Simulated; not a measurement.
# LaCdGa3, a composed functional: a self-consistent calculation at fixed positions

Program: an electronic-structure code (development build), plane waves with its own PAW datasets. The cell is a known structure type with other elements put in, at an estimated volume. It was generated, and needn't be a real material.

## Input

Lengths are in Å, energies in eV and positions fractional. Keys for the starting density, mixing and convergence are left out.

```yaml
crystal:
  lattice:
    - [0.0, 4.401581, 0.0]
    - [4.401581, 0.0, 0.0]
    - [2.20079, 2.20079, -5.367859]
  atoms:
    - { symbol: La, position: [0.1336, 0.1336, 0.7328] }
    - { symbol: Cd, position: [0.5204, 0.5204, 0.9592] }
    - { symbol: Ga, position: [0.8827, 0.3827, 0.2346] }
    - { symbol: Ga, position: [0.3827, 0.8827, 0.2346] }
    - { symbol: Ga, position: [0.7515, 0.7515, 0.497] }
kpoints:
  mp_grid: { grid: [5, 5, 4], shift: [0.5, 0.5, 0.5] }
magnetization:
  spin_polarized: false
scf:
  occupations: { method: fermi_dirac }
  lower_state_search: "off"
hamiltonian:
  pseudopotentials: { kind: paw }
  xc: { exchange: r2scan, correlation: pbesol }
basis:
  ecutwfc: 500
```

## Result

- Free energy: -25940.2695 eV per cell, -5188.0539 eV per atom (its zero depends on the PAW datasets)
- Energy extrapolated to zero smearing: -25940.2479 eV per cell
- Valence electrons: 70
- k-points at the start of the run: 30
- Spin: not polarised

Electrons near each atom are the smooth valence density's integral over a sphere (radii in Å: La 1.40, Cd 1.40, Ga 1.40). The spheres may overlap, only waves up to 11 Å⁻¹ are summed, and the values aren't ionic charges.

| Atom | Electrons |
|---|---|
| La 1 | 8.16 |
| Cd 2 | 19.10 |
| Ga 3 | 12.16 |
| Ga 4 | 12.16 |
| Ga 5 | 12.29 |

Long-wave Fourier components of the smooth valence density, as its integral over the cell times exp(-iG·r), in electrons:

| h k l | d, Å | Re | Im |
|---|---|---|---|
| 0 0 1 | 5.368 | 6.83 | -10.9 |
| 0 1 0 | 4.073 | -11.7 | 8.09 |
| 0 1 1 | 4.073 | -11.7 | -8.09 |
| 1 0 0 | 4.073 | -11.7 | 8.09 |
| 1 0 1 | 4.073 | -11.7 | -8.09 |
| 1 -1 0 | 3.112 | 8.58 | 0.00 |
| 1 1 1 | 3.112 | 8.58 | 0.00 |
| 0 1 2 | 2.777 | -14.8 | 5.94 |
| 0 1 -1 | 2.777 | -14.8 | -5.94 |
| 1 0 2 | 2.777 | -14.8 | 5.94 |
| 1 0 -1 | 2.777 | -14.8 | -5.94 |
| 1 -1 -1 | 2.692 | 1.45 | -23.2 |
| 1 1 0 | 2.692 | 1.45 | -23.2 |
| 1 -1 1 | 2.692 | 1.45 | 23.2 |

This state isn't known to be the ground state.
